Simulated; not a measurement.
# Cd2Sb2Ca, PBE with spin-orbit coupling: a self-consistent calculation at fixed positions

Program: an electronic-structure code (development build), plane waves with its own PAW datasets. The cell is strained, with displaced atoms. It was generated, and needn't be a real material.

## Input

Lengths are in Å, energies in eV and positions fractional. Keys for the starting density, mixing and convergence are left out.

```yaml
crystal:
  lattice:
    - [2.281424, 3.919748, -0.19788]
    - [-2.34535, 3.956655, 0.014816]
    - [-0.34757, -0.172714, 7.609593]
  atoms:
    - { symbol: Cd, position: [0.407139, 0.346219, 0.650828] }
    - { symbol: Cd, position: [0.678522, 0.708013, 0.397668] }
    - { symbol: Sb, position: [0.341631, 0.329054, 0.240057] }
    - { symbol: Sb, position: [0.604402, 0.720897, 0.811737] }
    - { symbol: Ca, position: [0.994848, 0.994135, 0.021194] }
kpoints:
  mp_grid: { grid: [5, 5, 3], shift: [0.5, 0.0, 0.5] }
magnetization:
  noncollinear: true
  spin_orbit: true
scf:
  occupations: { method: methfessel_paxton, width: 0.2981 }
hamiltonian:
  pseudopotentials: { kind: paw_fr }
  xc: pbe
basis:
  ecutwfc: 420
```

## Result

- Free energy: -31306.5393 eV per cell, -6261.3079 eV per atom (its zero depends on the PAW datasets)
- Energy extrapolated to zero smearing: -31306.5411 eV per cell
- Valence electrons: 80
- k-points at the start of the run: 38
- Spin: spinor wavefunctions, with every site's spin moment under 0.01 μB

Electrons near each atom are the smooth valence density's integral over a sphere (radii in Å: Cd 1.40, Sb 1.40, Ca 1.40). The spheres may overlap, only waves up to 11 Å⁻¹ are summed, and the values aren't ionic charges.

| Atom | Electrons |
|---|---|
| Cd 1 | 18.77 |
| Cd 2 | 18.70 |
| Sb 3 | 13.22 |
| Sb 4 | 13.29 |
| Ca 5 | 8.50 |

Long-wave Fourier components of the smooth valence density, as its integral over the cell times exp(-iG·r), in electrons:

| h k l | d, Å | Re | Im |
|---|---|---|---|
| 0 0 1 | 7.579 | -10.9 | 1.79 |
| 0 1 0 | 4.013 | -13.4 | 3.67 |
| 1 0 0 | 3.946 | -27.5 | 3.18 |
| 1 1 0 | 3.935 | -14.8 | 5.68 |
| 0 0 2 | 3.790 | -12.3 | 4.56 |
| 1 0 -1 | 3.656 | 15.1 | 5.12 |
| 0 1 1 | 3.631 | 13.8 | -3.13 |
| 1 1 -1 | 3.561 | 13.6 | -10.0 |
| 0 1 -1 | 3.467 | 12.6 | 1.35 |
| 1 1 1 | 3.427 | 12.0 | 3.35 |
| 1 0 1 | 3.362 | 15.5 | -12.5 |
| 1 0 -2 | 2.885 | 39.3 | 9.88 |
| 0 1 2 | 2.836 | -17.1 | 10.3 |
| 1 1 -2 | 2.796 | -17.4 | 5.08 |

This state isn't known to be the ground state.
